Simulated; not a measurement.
# Ge2, r2SCAN: a self-consistent calculation at fixed positions

Program: an electronic-structure code (development build), plane waves with its own PAW datasets. The system is an isolated atom, molecule or cluster in a periodic box.

## Input

Lengths are in Å, energies in eV and positions fractional. Keys for the starting density, mixing and convergence are left out.

```yaml
crystal:
  lattice:
    - [13.336025, 0.0, 0.0]
    - [0.0, 10.160312, 0.0]
    - [0.0, 0.0, 10.160653]
  atoms:
    - { symbol: Ge, position: [0.617315, 0.485222, 0.321196] }
    - { symbol: Ge, position: [0.508004, 0.335907, 0.399822] }
kpoints:
  mp_grid: { grid: [1, 1, 1], shift: [0.0, 0.0, 0.0] }
magnetization:
  spin_polarized: false
scf:
  occupations: { method: fermi_dirac }
  lower_state_search: "off"
hamiltonian:
  pseudopotentials: { kind: paw }
  xc: r2scan
basis:
  ecutwfc: 500
```

## Result

- Free energy: -8600.5571 eV per cell, -4300.2785 eV per atom (its zero depends on the PAW datasets)
- Energy extrapolated to zero smearing: -8600.3664 eV per cell
- Valence electrons: 28
- k-points at the start of the run: 1
- Spin: not polarised

Electrons near each atom are the smooth valence density's integral over a sphere (radii in Å: Ge 1.40). The spheres may overlap, only waves up to 11 Å⁻¹ are summed, and the values aren't ionic charges.

| Atom | Electrons |
|---|---|
| Ge 1 | 12.65 |
| Ge 2 | 12.65 |

Long-wave Fourier components of the smooth valence density, as its integral over the cell times exp(-iG·r), in electrons:

| h k l | d, Å | Re | Im |
|---|---|---|---|
| 1 0 0 | 13.336 | -23.7 | 9.86 |
| 0 0 1 | 10.161 | -16.6 | -20.0 |
| 0 1 0 | 10.160 | -20.2 | -12.7 |
| 1 0 1 | 8.082 | 23.1 | 12.1 |
| 1 0 -1 | 8.082 | 6.44 | -20.8 |
| 1 1 0 | 8.082 | 17.8 | 3.02 |
| 1 -1 0 | 8.082 | 15.0 | -21.2 |
| 0 1 1 | 7.184 | 3.32 | 24.9 |
| 0 1 -1 | 7.184 | 18.5 | -6.01 |
| 2 0 0 | 6.668 | 13.9 | -13.9 |
| 1 1 1 | 6.325 | -10.7 | -18.4 |
| 1 1 -1 | 6.325 | -9.38 | 8.03 |
| 1 -1 1 | 6.325 | -23.4 | 1.86 |
| 1 -1 -1 | 6.325 | 6.46 | 24.2 |

This state isn't known to be the ground state.
